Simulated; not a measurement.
# Hf2Se2Si2, PBE: a self-consistent calculation at fixed positions

Program: an electronic-structure code (development build), plane waves with its own PAW datasets. The cell is a crystal's, with a point defect. It was generated, and needn't be a real material.

## Input

Lengths are in Å, energies in eV and positions fractional. Keys for the starting density, mixing and convergence are left out.

```yaml
crystal:
  lattice:
    - [3.630458, 0.000576, 0.01155]
    - [0.000576, 3.652095, -0.018944]
    - [0.026474, -0.043421, 8.413665]
  atoms:
    - { symbol: Hf, position: [0.99841, 0.501536, 0.269299] }
    - { symbol: Hf, position: [0.502012, 0.017326, 0.74075] }
    - { symbol: Se, position: [0.962458, 0.986069, 0.004285] }
    - { symbol: Si, position: [0.548504, 0.517953, 0.984201] }
    - { symbol: Si, position: [0.991713, 0.487395, 0.609369] }
    - { symbol: Se, position: [0.475232, 0.006063, 0.366725] }
kpoints:
  mp_grid: { grid: [5, 5, 2], shift: [0.5, 0.0, 0.5] }
magnetization:
  spin_polarized: false
scf:
  occupations: { method: fermi_dirac }
  lower_state_search: "off"
hamiltonian:
  pseudopotentials: { kind: paw }
  xc: pbe
basis:
  ecutwfc: 420
```

## Result

- Free energy: -43655.0218 eV per cell, -7275.8370 eV per atom (its zero depends on the PAW datasets)
- Energy extrapolated to zero smearing: -43654.9808 eV per cell
- Valence electrons: 92
- k-points at the start of the run: 25
- Spin: not polarised

Electrons near each atom are the smooth valence density's integral over a sphere (radii in Å: Hf 1.40, Se 1.40, Si 1.40). The spheres may overlap, only waves up to 11 Å⁻¹ are summed, and the values aren't ionic charges.

| Atom | Electrons |
|---|---|
| Hf 1 | 24.01 |
| Hf 2 | 23.99 |
| Se 3 | 15.33 |
| Si 4 | 3.62 |
| Si 5 | 3.31 |
| Se 6 | 15.22 |

Long-wave Fourier components of the smooth valence density, as the integral over the cell of the density times exp(-iG·r), in electrons:

| h k l | d, Å | Re | Im |
|---|---|---|---|
| 0 0 1 | 8.413 | 1.27 | -8.90 |
| 0 0 2 | 4.207 | -26.8 | 13.0 |
| 0 1 0 | 3.652 | 20.5 | -1.29 |
| 1 0 0 | 3.630 | -0.19 | 1.96 |
| 0 1 -1 | 3.363 | 2.68 | -25.2 |
| 1 0 1 | 3.341 | 13.8 | -23.7 |
| 0 1 1 | 3.337 | 6.59 | 28.4 |
| 1 0 -1 | 3.326 | 16.6 | 32.0 |
| 0 0 3 | 2.804 | 28.7 | -6.93 |
| 0 1 -2 | 2.772 | 7.83 | -1.90 |
| 1 0 2 | 2.757 | 12.6 | -3.35 |
| 0 1 2 | 2.744 | 8.01 | 7.14 |
| 1 0 -2 | 2.740 | 9.10 | 8.18 |
| 1 1 0 | 2.575 | -31.3 | 3.51 |

This state isn't known to be the ground state.
